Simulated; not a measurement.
# S2TlNiCo, a composed functional: a self-consistent calculation at fixed positions

Program: an electronic-structure code (development build), plane waves with its own PAW datasets. The cell is a crystal's, with a point defect. It was generated, and needn't be a real material.

## Input

Lengths are in Å, energies in eV and positions fractional. Keys for the starting density, mixing and convergence are left out.

```yaml
crystal:
  lattice:
    - [0.01871, 3.841685, 0.017771]
    - [3.705808, 0.01871, 0.065413]
    - [1.748988, 1.899425, -6.427799]
  atoms:
    - { symbol: S, position: [0.337281, 0.333116, 0.298523] }
    - { symbol: S, position: [0.655327, 0.679283, 0.698515] }
    - { symbol: Tl, position: [0.038383, 0.015142, 0.980809] }
    - { symbol: Ni, position: [0.751253, 0.258127, 0.502936] }
    - { symbol: Co, position: [0.2428, 0.728277, 0.508177] }
kpoints:
  mp_grid: { grid: [5, 5, 3], shift: [0.5, 0.5, 0.5] }
magnetization:
  spin_polarized: false
scf:
  occupations: { method: fermi_dirac }
  lower_state_search: "off"
hamiltonian:
  pseudopotentials: { kind: paw }
  xc:
    exchange: { pbe: { weight: 1.0, kappa: 0.624, mu: 0.2159 } }
    correlation: pbesol
basis:
  ecutwfc: 420
```

## Result

- Free energy: -24220.3113 eV per cell, -4844.0623 eV per atom (its zero depends on the PAW datasets)
- Energy extrapolated to zero smearing: -24220.1937 eV per cell
- Valence electrons: 60
- k-points at the start of the run: 38
- Spin: not polarised

Electrons near each atom are the smooth valence density's integral over a sphere (radii in Å: S 1.32, Tl 1.40, Ni 1.38, Co 1.39). The spheres may overlap, only waves up to 11 Å⁻¹ are summed, and the values aren't ionic charges.

| Atom | Electrons |
|---|---|
| S 1 | 5.41 |
| S 2 | 5.51 |
| Tl 3 | 11.17 |
| Ni 4 | 17.96 |
| Co 5 | 16.94 |

Long-wave Fourier components of the smooth valence density, as its integral over the cell times exp(-iG·r), in electrons:

| h k l | d, Å | Re | Im |
|---|---|---|---|
| 0 0 1 | 6.466 | -24.7 | 2.41 |
| 1 0 0 | 3.692 | 5.07 | -1.04 |
| 1 0 1 | 3.673 | 3.56 | -2.15 |
| 0 1 0 | 3.594 | 2.38 | -1.78 |
| 0 1 1 | 3.528 | 5.60 | 1.37 |
| 0 0 2 | 3.233 | 29.5 | -0.18 |
| 1 0 -1 | 2.881 | 9.78 | -3.32 |
| 0 1 -1 | 2.859 | 13.8 | -0.42 |
| 1 0 2 | 2.855 | 10.8 | 1.18 |
| 0 1 2 | 2.762 | 8.59 | -0.12 |
| 1 1 1 | 2.679 | -14.5 | -1.87 |
| 1 -1 0 | 2.654 | -14.5 | -0.08 |
| 1 1 0 | 2.503 | 27.0 | -0.47 |
| 1 -1 1 | 2.471 | 27.5 | -1.54 |

This state isn't known to be the ground state.
